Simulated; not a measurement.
# SrLi2S4, PBE: a self-consistent calculation at fixed positions

Program: an electronic-structure code (development build), plane waves with its own PAW datasets. The cell is a crystal's, with a point defect. It was generated, and needn't be a real material.

## Input

Lengths are in Å, energies in eV and positions fractional. Keys for the starting density, mixing and convergence are left out.

```yaml
crystal:
  lattice:
    - [-3.450421, 3.415969, 4.028979]
    - [3.374382, -3.384921, 3.938919]
    - [3.41219, 3.34669, -4.002868]
  atoms:
    - { symbol: Sr, position: [0.528841, 0.502013, 0.005313] }
    - { symbol: Li, position: [0.250605, 0.709273, 0.489188] }
    - { symbol: Li, position: [0.733734, 0.288592, 0.473818] }
    - { symbol: S, position: [0.020027, 0.034555, 0.45145] }
    - { symbol: S, position: [0.979844, 0.410022, 0.054192] }
    - { symbol: S, position: [0.625985, 0.625543, 0.556593] }
    - { symbol: S, position: [0.390416, 0.966461, 0.011032] }
kpoints:
  mp_grid: { grid: [4, 4, 4], shift: [0.0, 0.0, 0.5] }
magnetization:
  spin_polarized: false
scf:
  occupations: { method: fermi_dirac, width: 0.0654 }
  lower_state_search: "off"
hamiltonian:
  pseudopotentials: { kind: paw }
  xc: pbe
basis:
  ecutwfc: 420
```

## Result

- Free energy: -7564.6657 eV per cell, -1080.6665 eV per atom (its zero depends on the PAW datasets)
- Energy extrapolated to zero smearing: -7564.5742 eV per cell
- Valence electrons: 40
- k-points at the start of the run: 32
- Spin: not polarised

Electrons near each atom are the smooth valence density's integral over a sphere (radii in Å: Sr 1.40, Li 1.40, S 1.32). The spheres may overlap, only waves up to 11 Å⁻¹ are summed, and the values aren't ionic charges.

| Atom | Electrons |
|---|---|
| Sr 1 | 7.99 |
| Li 2 | 2.95 |
| Li 3 | 2.85 |
| S 4 | 4.98 |
| S 5 | 5.06 |
| S 6 | 5.09 |
| S 7 | 5.03 |

Long-wave Fourier components of the smooth valence density, as its integral over the cell times exp(-iG·r), in electrons:

| h k l | d, Å | Re | Im |
|---|---|---|---|
| 1 0 -1 | 5.215 | -6.31 | -0.07 |
| 1 0 0 | 5.175 | -5.02 | 1.68 |
| 0 1 -1 | 5.136 | -3.99 | -2.34 |
| 0 1 0 | 5.118 | -6.50 | 0.90 |
| 1 -1 0 | 4.817 | 3.36 | -1.12 |
| 0 0 1 | 4.763 | 2.62 | -2.40 |
| 1 1 -1 | 3.983 | -6.56 | -1.23 |
| 1 -1 -1 | 3.393 | -2.88 | -2.77 |
| 1 -1 1 | 3.381 | -2.28 | 0.38 |
| 2 0 -1 | 3.098 | 7.73 | 6.68 |
| 1 1 -2 | 3.068 | 9.72 | -10.4 |
| 1 1 0 | 3.044 | 7.00 | -8.03 |
| 0 2 -1 | 3.042 | 7.63 | 7.88 |
| 2 -1 -1 | 2.865 | -6.97 | 3.28 |

This state isn't known to be the ground state.
